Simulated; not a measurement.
# S4Fe2K2, r2SCAN +U: a self-consistent calculation at fixed positions

Program: an electronic-structure code (development build), plane waves with its own PAW datasets. The cell matches entry 1527168 of the Crystallography Open Database, at 0.975 times its volume per atom.

## Input

Lengths are in Å, energies in eV and positions fractional. Keys for the starting density, mixing and convergence are left out.

```yaml
crystal:
  lattice:
    - [3.49520148, 5.59232237, 0.0]
    - [3.49520148, -5.59232237, 0.0]
    - [2.04902097, 0.0, -4.94677601]
  atoms:
    - { symbol: S, position: [0.306, 0.084, 0.9] }
    - { symbol: S, position: [0.916, 0.694, 0.6] }
    - { symbol: S, position: [0.694, 0.916, 0.1] }
    - { symbol: S, position: [0.084, 0.306, 0.4] }
    - { symbol: Fe, position: [0.992, 0.008, 0.75] }
    - { symbol: Fe, position: [0.008, 0.992, 0.25] }
    - { symbol: K, position: [0.355, 0.645, 0.75] }
    - { symbol: K, position: [0.645, 0.355, 0.25] }
kpoints:
  mp_grid: { grid: [3, 3, 4], shift: [0.0, 0.0, 0.5] }
magnetization:
  spin_polarized: true
scf:
  occupations: { method: fermi_dirac }
hamiltonian:
  pseudopotentials: { kind: paw }
  xc: r2scan
  hubbard:
    projectors: all-electron-ortho-atomic
    sites: [{ species: Fe, l: d, u_eff: 1.71 }]
basis:
  ecutwfc: 500
```

## Result

- Free energy: -15686.3616 eV per cell, -1960.7952 eV per atom (its zero depends on the PAW datasets)
- Energy extrapolated to zero smearing: -15686.3615 eV per cell
- Valence electrons: 74
- k-points at the start of the run: 18 (the crystal's symmetry wasn't imposed)
- Spin: collinear
- Total spin moment of the cell: about 0.0 μB

Electrons near each atom are the smooth valence density's integral over a sphere (radii in Å: S 1.32, Fe 1.40, K 1.40). The spheres may overlap, only waves up to 11 Å⁻¹ are summed, and the values aren't ionic charges. The spin moments are the program's own, from other spheres that don't overlap.

| Atom | Electrons | Spin moment, μB |
|---|---|---|
| S 1 | 5.46 | -0.01 |
| S 2 | 5.46 | -0.01 |
| S 3 | 5.46 | 0.01 |
| S 4 | 5.46 | 0.01 |
| Fe 5 | 15.90 | 3.36 |
| Fe 6 | 15.90 | -3.36 |
| K 7 | 7.82 | 0.00 |
| K 8 | 7.82 | 0.00 |

Long-wave Fourier components of the smooth valence density, as its integral over the cell times exp(-iG·r), in electrons:

| h k l | d, Å | Re | Im |
|---|---|---|---|
| 0 1 0 | 5.593 | 24.4 | 0.00 |
| 1 0 0 | 5.593 | 24.4 | 0.00 |
| 1 -1 0 | 5.592 | 28.0 | 0.00 |
| 0 1 1 | 4.523 | -2.91 | 0.00 |
| 1 0 1 | 4.523 | 2.91 | 0.00 |
| 1 -1 1 | 3.705 | -5.69 | 0.00 |
| 1 -1 -1 | 3.705 | 5.69 | 0.00 |
| 1 1 0 | 3.229 | 25.1 | 0.00 |
| 1 -2 0 | 3.229 | 30.9 | 0.00 |
| 2 -1 0 | 3.229 | 30.9 | 0.00 |
| 0 1 -1 | 3.214 | 14.6 | 0.00 |
| 1 0 -1 | 3.214 | -14.6 | 0.00 |
| 1 -2 -1 | 2.977 | 4.52 | 0.00 |
| 2 -1 1 | 2.977 | -4.52 | 0.00 |

This state isn't known to be the ground state.
